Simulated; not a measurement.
# As4Sn2, PBE: a self-consistent calculation at fixed positions

Program: an electronic-structure code (development build), plane waves with its own PAW datasets. The cell is a known structure type with other elements put in, then strained and with its atoms displaced. It was generated, and needn't be a real material.

## Input

Lengths are in Å, energies in eV and positions fractional. Keys for the starting density, mixing and convergence are left out.

```yaml
crystal:
  lattice:
    - [3.96988, 0.048993, 0.109414]
    - [0.048993, 3.902172, 0.036904]
    - [0.224095, 0.075585, 7.89446]
  atoms:
    - { symbol: As, position: [0.976584, 0.477501, 0.339475] }
    - { symbol: As, position: [0.442989, 0.030068, 0.6788] }
    - { symbol: As, position: [0.992989, 0.980897, 0.994108] }
    - { symbol: As, position: [0.503772, 0.484849, 0.014491] }
    - { symbol: Sn, position: [0.012929, 0.503488, 0.746518] }
    - { symbol: Sn, position: [0.516536, 0.968697, 0.270832] }
kpoints:
  mp_grid: { grid: [5, 5, 3], shift: [0.5, 0.0, 0.5] }
magnetization:
  spin_polarized: false
scf:
  occupations: { method: fermi_dirac }
  lower_state_search: "off"
hamiltonian:
  pseudopotentials: { kind: paw }
  xc: pbe
basis:
  ecutwfc: 420
```

## Result

- Free energy: -31469.7936 eV per cell, -5244.9656 eV per atom (its zero depends on the PAW datasets)
- Energy extrapolated to zero smearing: -31469.7247 eV per cell
- Valence electrons: 88
- k-points at the start of the run: 38
- Spin: not polarised

Electrons near each atom are the smooth valence density's integral over a sphere (radii in Å: As 1.40, Sn 1.40). The spheres may overlap, only waves up to 11 Å⁻¹ are summed, and the values aren't ionic charges.

| Atom | Electrons |
|---|---|
| As 1 | 13.93 |
| As 2 | 13.99 |
| As 3 | 14.07 |
| As 4 | 14.04 |
| Sn 5 | 12.36 |
| Sn 6 | 12.28 |

Long-wave Fourier components of the smooth valence density, as its integral over the cell times exp(-iG·r), in electrons:

| h k l | d, Å | Re | Im |
|---|---|---|---|
| 0 0 1 | 7.884 | 12.4 | 0.13 |
| 1 0 0 | 3.964 | 0.64 | -1.38 |
| 0 0 2 | 3.942 | -8.74 | 2.30 |
| 0 1 0 | 3.901 | -0.29 | -1.39 |
| 1 0 1 | 3.623 | 6.31 | 2.67 |
| 0 1 1 | 3.522 | 2.16 | 4.07 |
| 0 1 -1 | 3.471 | -1.79 | -0.58 |
| 1 0 -1 | 3.465 | -6.82 | 0.42 |
| 1 0 2 | 2.876 | -2.79 | 18.0 |
| 1 1 0 | 2.815 | -14.8 | -2.01 |
| 0 1 2 | 2.798 | -2.12 | -10.8 |
| 0 1 -2 | 2.748 | -0.46 | 11.4 |
| 1 -1 0 | 2.748 | -13.3 | -4.15 |
| 1 0 -2 | 2.721 | 5.41 | -13.4 |

This state isn't known to be the ground state.
